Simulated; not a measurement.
# F6KLaCs2, PBE: a self-consistent calculation at fixed positions

Program: an electronic-structure code (development build), plane waves with its own PAW datasets. The cell is a known structure type with other elements put in, at an estimated volume. It was generated, and needn't be a real material.

## Input

Lengths are in Å, energies in eV and positions fractional. Keys for the starting density, mixing and convergence are left out.

```yaml
crystal:
  lattice:
    - [0.0, 4.730196, 4.730196]
    - [4.730196, 0.0, 4.730196]
    - [4.730196, 4.730196, 0.0]
  atoms:
    - { symbol: F, position: [0.785, 0.215, 0.215] }
    - { symbol: F, position: [0.215, 0.785, 0.215] }
    - { symbol: F, position: [0.215, 0.785, 0.785] }
    - { symbol: F, position: [0.785, 0.215, 0.785] }
    - { symbol: F, position: [0.215, 0.215, 0.785] }
    - { symbol: F, position: [0.785, 0.785, 0.215] }
    - { symbol: K, position: [0.5, 0.5, 0.5] }
    - { symbol: La, position: [0.0, 0.0, 0.0] }
    - { symbol: Cs, position: [0.25, 0.25, 0.25] }
    - { symbol: Cs, position: [0.75, 0.75, 0.75] }
kpoints:
  mp_grid: { grid: [4, 4, 4], shift: [0.0, 0.0, 0.0] }
magnetization:
  spin_polarized: false
scf:
  occupations: { method: methfessel_paxton, width: 0.1418 }
  lower_state_search: "off"
hamiltonian:
  pseudopotentials: { kind: paw }
  xc: pbe
basis:
  ecutwfc: 420
```

## Result

- Free energy: -23991.3402 eV per cell, -2399.1340 eV per atom (its zero depends on the PAW datasets)
- Energy extrapolated to zero smearing: -23991.3402 eV per cell
- Valence electrons: 80
- k-points at the start of the run: 8
- Spin: not polarised

Electrons near each atom are the smooth valence density's integral over a sphere (radii in Å: F 0.96, K 1.40, La 1.40, Cs 1.40). The spheres may overlap, only waves up to 11 Å⁻¹ are summed, and the values aren't ionic charges.

| Atom | Electrons |
|---|---|
| F 1 | 6.78 |
| F 2 | 6.78 |
| F 3 | 6.78 |
| F 4 | 6.78 |
| F 5 | 6.78 |
| F 6 | 6.78 |
| K 7 | 7.86 |
| La 8 | 9.35 |
| Cs 9 | 6.68 |
| Cs 10 | 6.68 |

Long-wave Fourier components of the smooth valence density, as its integral over the cell times exp(-iG·r), in electrons:

| h k l | d, Å | Re | Im |
|---|---|---|---|
| 0 0 1 | 5.462 | 9.30 | 0.00 |
| 0 1 0 | 5.462 | 9.30 | 0.00 |
| 1 0 0 | 5.462 | 9.30 | 0.00 |
| 1 1 1 | 5.462 | 9.30 | 0.00 |
| 0 1 1 | 4.730 | 17.1 | 0.00 |
| 1 0 1 | 4.730 | 17.1 | 0.00 |
| 1 1 0 | 4.730 | 17.1 | 0.00 |
| 1 2 1 | 3.345 | 8.33 | 0.00 |
| 2 1 1 | 3.345 | 8.33 | 0.00 |
| 0 1 -1 | 3.345 | 8.33 | 0.00 |
| 1 0 -1 | 3.345 | 8.33 | 0.00 |
| 1 1 2 | 3.345 | 8.33 | 0.00 |
| 1 -1 0 | 3.345 | 8.33 | 0.00 |
| 1 2 2 | 2.852 | -2.87 | 0.00 |

This state isn't known to be the ground state.
